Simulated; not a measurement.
# Ga2N2, r2SCAN: a self-consistent calculation at fixed positions

Program: an electronic-structure code (development build), plane waves with its own PAW datasets. The cell is strained, with displaced atoms. It was generated, and needn't be a real material.

## Input

Lengths are in Å, energies in eV and positions fractional. Keys for the starting density, mixing and convergence are left out.

```yaml
crystal:
  lattice:
    - [3.335424, -0.061975, -0.023486]
    - [-1.721384, 2.731942, -0.049026]
    - [-0.03826, -0.114311, 5.192426]
  atoms:
    - { symbol: Ga, position: [0.658466, 0.317228, 0.026219] }
    - { symbol: Ga, position: [0.267259, 0.619433, 0.44577] }
    - { symbol: "N", position: [0.742005, 0.40152, 0.421312] }
    - { symbol: "N", position: [0.308934, 0.69153, 0.879414] }
kpoints:
  mp_grid: { grid: [6, 7, 4], shift: [0.5, 0.0, 0.5] }
magnetization:
  spin_polarized: false
scf:
  occupations: { method: fermi_dirac }
  lower_state_search: "off"
hamiltonian:
  pseudopotentials: { kind: paw }
  xc: r2scan
basis:
  ecutwfc: 500
```

## Result

- Free energy: -8348.4034 eV per cell, -2087.1008 eV per atom (its zero depends on the PAW datasets)
- Energy extrapolated to zero smearing: -8348.4034 eV per cell
- Valence electrons: 36
- k-points at the start of the run: 84
- Spin: not polarised

Electrons near each atom are the smooth valence density's integral over a sphere (radii in Å: Ga 1.40, N 1.02). The spheres may overlap, only waves up to 11 Å⁻¹ are summed, and the values aren't ionic charges.

| Atom | Electrons |
|---|---|
| Ga 1 | 12.78 |
| Ga 2 | 13.56 |
| N 3 | 5.38 |
| N 4 | 4.93 |

Long-wave Fourier components of the smooth valence density, as its integral over the cell times exp(-iG·r), in electrons:

| h k l | d, Å | Re | Im |
|---|---|---|---|
| 0 0 1 | 5.188 | -0.11 | -4.50 |
| 1 -1 0 | 2.886 | -14.5 | -1.01 |
| 1 0 0 | 2.788 | -7.01 | -1.00 |
| 0 1 0 | 2.697 | -13.5 | -0.86 |
| 0 0 2 | 2.594 | 16.2 | 8.17 |
| 1 -1 1 | 2.534 | -1.44 | -7.59 |
| 1 -1 -1 | 2.511 | 1.60 | -10.9 |
| 1 0 -1 | 2.494 | -5.90 | 9.34 |
| 0 1 -1 | 2.438 | 5.58 | -11.9 |
| 1 0 1 | 2.419 | -2.49 | 10.0 |
| 0 1 1 | 2.350 | 1.63 | -5.96 |
| 1 -1 2 | 1.939 | -12.6 | -5.76 |
| 1 0 -2 | 1.934 | -10.4 | 1.12 |
| 1 -1 -2 | 1.919 | -2.16 | 1.64 |

This state isn't known to be the ground state.
